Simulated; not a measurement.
# S4Nb2Ca2, PBE: a self-consistent calculation at fixed positions

Program: an electronic-structure code (development build), plane waves with its own PAW datasets. The cell is a known structure type with other elements put in, at an estimated volume. It was generated, and needn't be a real material.

## Input

Lengths are in Å, energies in eV and positions fractional. Keys for the starting density, mixing and convergence are left out.

```yaml
crystal:
  lattice:
    - [1.730241, 2.996863, 0.0]
    - [-1.730241, 2.996863, 0.0]
    - [0.0, 0.0, 14.927568]
  atoms:
    - { symbol: S, position: [0.3333, 0.3334, 0.142] }
    - { symbol: S, position: [0.6666, 0.6667, 0.642] }
    - { symbol: S, position: [0.3333, 0.3334, 0.358] }
    - { symbol: S, position: [0.6667, 0.6667, 0.858] }
    - { symbol: Nb, position: [0.0, 0.0, 0.25] }
    - { symbol: Nb, position: [0.0, 0.0, 0.75] }
    - { symbol: Ca, position: [0.0, 0.0, 0.0] }
    - { symbol: Ca, position: [0.0, 0.0, 0.5] }
kpoints:
  mp_grid: { grid: [6, 6, 2], shift: [0.0, 0.0, 0.0] }
magnetization:
  spin_polarized: false
scf:
  occupations: { method: fermi_dirac }
  lower_state_search: "off"
hamiltonian:
  pseudopotentials: { kind: paw }
  xc: pbe
basis:
  ecutwfc: 420
```

## Result

- Free energy: -16356.6207 eV per cell, -2044.5776 eV per atom (its zero depends on the PAW datasets)
- Energy extrapolated to zero smearing: -16356.5356 eV per cell
- Valence electrons: 70
- k-points at the start of the run: 26
- Spin: not polarised

Electrons near each atom are the smooth valence density's integral over a sphere (radii in Å: S 1.32, Nb 1.40, Ca 1.40). The spheres may overlap, only waves up to 11 Å⁻¹ are summed, and the values aren't ionic charges.

| Atom | Electrons |
|---|---|
| S 1 | 5.47 |
| S 2 | 5.47 |
| S 3 | 5.47 |
| S 4 | 5.47 |
| Nb 5 | 11.29 |
| Nb 6 | 11.29 |
| Ca 7 | 8.57 |
| Ca 8 | 8.57 |

Long-wave Fourier components of the smooth valence density, as its integral over the cell times exp(-iG·r), in electrons:

| h k l | d, Å | Re | Im |
|---|---|---|---|
| 0 0 2 | 7.464 | -9.84 | 0.00 |
| 0 0 4 | 3.732 | 16.8 | 0.00 |
| 0 1 0 | 2.997 | 19.4 | 0.00 |
| 1 1 0 | 2.997 | 19.4 | 0.00 |
| 1 0 0 | 2.997 | 19.4 | 0.00 |
| 0 1 1 | 2.938 | -6.77 | 0.00 |
| 0 1 -1 | 2.938 | 6.77 | 0.00 |
| 1 0 1 | 2.938 | -6.77 | 0.00 |
| 1 0 -1 | 2.938 | 6.78 | 0.00 |
| 1 1 1 | 2.938 | 6.77 | 0.00 |
| 1 1 -1 | 2.938 | -6.78 | 0.00 |
| 0 1 2 | 2.781 | -0.81 | 0.00 |
| 0 1 -2 | 2.781 | -0.81 | 0.00 |
| 1 0 2 | 2.781 | -0.81 | 0.00 |

This state isn't known to be the ground state.
